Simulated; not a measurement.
# Pb4O4H4Cl4Bi, PBE: a self-consistent calculation at fixed positions

Program: an electronic-structure code (development build), plane waves with its own PAW datasets. The cell is a crystal's, with a point defect. It was generated, and needn't be a real material.

## Input

Lengths are in Å, energies in eV and positions fractional. Keys for the starting density, mixing and convergence are left out.

```yaml
crystal:
  lattice:
    - [9.992972, 0.032217, 0.030745]
    - [0.013355, 4.134425, 0.008773]
    - [0.022542, 0.015517, 7.306195]
  atoms:
    - { symbol: Pb, position: [0.08371, 0.259505, 0.80124] }
    - { symbol: Pb, position: [0.408858, 0.259423, 0.303068] }
    - { symbol: Pb, position: [0.586214, 0.744575, 0.696179] }
    - { symbol: Pb, position: [0.903734, 0.746637, 0.195558] }
    - { symbol: O, position: [0.040382, 0.262379, 0.132928] }
    - { symbol: O, position: [0.456396, 0.253513, 0.630383] }
    - { symbol: O, position: [0.542127, 0.758791, 0.386869] }
    - { symbol: O, position: [0.958085, 0.747988, 0.88309] }
    - { symbol: H, position: [0.113578, 0.251688, 0.22485] }
    - { symbol: H, position: [0.390321, 0.24478, 0.715426] }
    - { symbol: H, position: [0.60887, 0.736961, 0.266274] }
    - { symbol: H, position: [0.893355, 0.743941, 0.777018] }
    - { symbol: Cl, position: [0.821528, 0.242125, 0.547221] }
    - { symbol: Cl, position: [0.685196, 0.253874, 0.061935] }
    - { symbol: Cl, position: [0.321209, 0.759153, 0.940901] }
    - { symbol: Cl, position: [0.175926, 0.767027, 0.437466] }
    - { symbol: Bi, position: [0.464683, 0.190309, 0.922632] }
kpoints:
  mp_grid: { grid: [2, 4, 3], shift: [0.5, 0.0, 0.5] }
magnetization:
  spin_polarized: false
scf:
  occupations: { method: fermi_dirac }
  lower_state_search: "off"
hamiltonian:
  pseudopotentials: { kind: paw }
  xc: pbe
basis:
  ecutwfc: 420
```

## Result

- Free energy: -66671.5949 eV per cell, -3921.8585 eV per atom (its zero depends on the PAW datasets)
- Energy extrapolated to zero smearing: -66671.5400 eV per cell
- Valence electrons: 127
- k-points at the start of the run: 12
- Spin: not polarised

Electrons near each atom are the smooth valence density's integral over a sphere (radii in Å: Pb 1.40, O 0.95, H 0.66, Cl 1.28, Bi 1.40). The spheres may overlap, only waves up to 11 Å⁻¹ are summed, and the values aren't ionic charges.

| Atom | Electrons |
|---|---|
| Pb 1 | 11.78 |
| Pb 2 | 11.91 |
| Pb 3 | 12.03 |
| Pb 4 | 11.79 |
| O 5 | 5.76 |
| O 6 | 5.95 |
| O 7 | 5.68 |
| O 8 | 5.77 |
| H 9 | 0.98 |
| H 10 | 1.35 |
| H 11 | 0.76 |
| H 12 | 0.94 |
| Cl 13 | 6.15 |
| Cl 14 | 6.29 |
| Cl 15 | 6.41 |
| Cl 16 | 6.16 |
| Bi 17 | 13.43 |

Long-wave Fourier components of the smooth valence density, as its integral over the cell times exp(-iG·r), in electrons:

| h k l | d, Å | Re | Im |
|---|---|---|---|
| 1 0 0 | 9.993 | -13.3 | -2.39 |
| 0 0 1 | 7.306 | 11.1 | 5.51 |
| 1 0 1 | 5.915 | 10.2 | -8.37 |
| 1 0 -1 | 5.881 | 6.69 | 4.36 |
| 2 0 0 | 4.996 | 34.4 | 6.24 |
| 2 0 1 | 4.136 | 23.4 | 11.3 |
| 0 1 0 | 4.134 | 2.71 | -9.67 |
| 2 0 -1 | 4.112 | -7.52 | -1.79 |
| 1 1 0 | 3.829 | -15.5 | 7.34 |
| 1 -1 0 | 3.812 | 7.94 | -9.18 |
| 0 0 2 | 3.653 | -11.1 | 7.93 |
| 0 1 1 | 3.605 | 5.75 | -5.82 |
| 0 1 -1 | 3.592 | -1.41 | -8.89 |
| 1 0 2 | 3.438 | 12.3 | -7.13 |

This state isn't known to be the ground state.
